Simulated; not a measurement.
# Si2Cu4Zr3, PBE: a self-consistent calculation at fixed positions

Program: an electronic-structure code (development build), plane waves with its own PAW datasets. The cell is a crystal's, with a point defect. It was generated, and needn't be a real material.

## Input

Lengths are in Å, energies in eV and positions fractional. Keys for the starting density, mixing and convergence are left out.

```yaml
crystal:
  lattice:
    - [3.01129, 5.767709, -0.194085]
    - [-3.078662, 5.806606, 0.02179]
    - [-0.134837, -0.062133, 3.717473]
  atoms:
    - { symbol: Si, position: [0.004548, 0.991799, 0.498953] }
    - { symbol: Cu, position: [0.262597, 0.751868, 0.00531] }
    - { symbol: Cu, position: [0.740714, 0.003845, 0.9991] }
    - { symbol: Cu, position: [0.995894, 0.257324, 0.974161] }
    - { symbol: Cu, position: [0.328467, 0.33399, 0.988468] }
    - { symbol: Si, position: [0.675711, 0.659655, 0.99461] }
    - { symbol: Zr, position: [0.593297, 0.419423, 0.515296] }
    - { symbol: Zr, position: [0.417923, 0.990011, 0.495895] }
    - { symbol: Zr, position: [0.006947, 0.57187, 0.484546] }
kpoints:
  mp_grid: { grid: [4, 4, 5], shift: [0.0, 0.5, 0.0] }
magnetization:
  spin_polarized: false
scf:
  occupations: { method: fermi_dirac }
  lower_state_search: "off"
hamiltonian:
  pseudopotentials: { kind: paw }
  xc: pbe
basis:
  ecutwfc: 420
```

## Result

- Free energy: -40326.5214 eV per cell, -4480.7246 eV per atom (its zero depends on the PAW datasets)
- Energy extrapolated to zero smearing: -40326.4457 eV per cell
- Valence electrons: 120
- k-points at the start of the run: 40
- Spin: not polarised

Electrons near each atom are the smooth valence density's integral over a sphere (radii in Å: Si 1.40, Cu 1.40, Zr 1.40). The spheres may overlap, only waves up to 11 Å⁻¹ are summed, and the values aren't ionic charges.

| Atom | Electrons |
|---|---|
| Si 1 | 3.78 |
| Cu 2 | 18.97 |
| Cu 3 | 18.88 |
| Cu 4 | 19.01 |
| Cu 5 | 19.09 |
| Si 6 | 4.06 |
| Zr 7 | 10.25 |
| Zr 8 | 10.22 |
| Zr 9 | 10.29 |

Long-wave Fourier components of the smooth valence density, as its integral over the cell times exp(-iG·r), in electrons:

| h k l | d, Å | Re | Im |
|---|---|---|---|
| 1 1 0 | 5.785 | 1.73 | 9.47 |
| 0 1 0 | 5.412 | 1.93 | -12.8 |
| 1 0 0 | 5.350 | 1.58 | -12.3 |
| 0 0 1 | 3.709 | 41.0 | 3.14 |
| 1 2 0 | 3.277 | -3.06 | 19.7 |
| 2 1 0 | 3.236 | -7.30 | -17.4 |
| 1 1 -1 | 3.169 | 7.17 | 11.2 |
| 1 0 -1 | 3.166 | 8.36 | -12.5 |
| 0 1 1 | 3.132 | 14.1 | -12.8 |
| 1 1 1 | 3.078 | 10.4 | 11.4 |
| 1 -1 0 | 3.039 | -8.08 | 20.1 |
| 0 1 -1 | 2.992 | 5.29 | -11.2 |
| 1 0 1 | 2.942 | 7.86 | -10.5 |
| 2 2 0 | 2.892 | -9.53 | -15.2 |

This state isn't known to be the ground state.
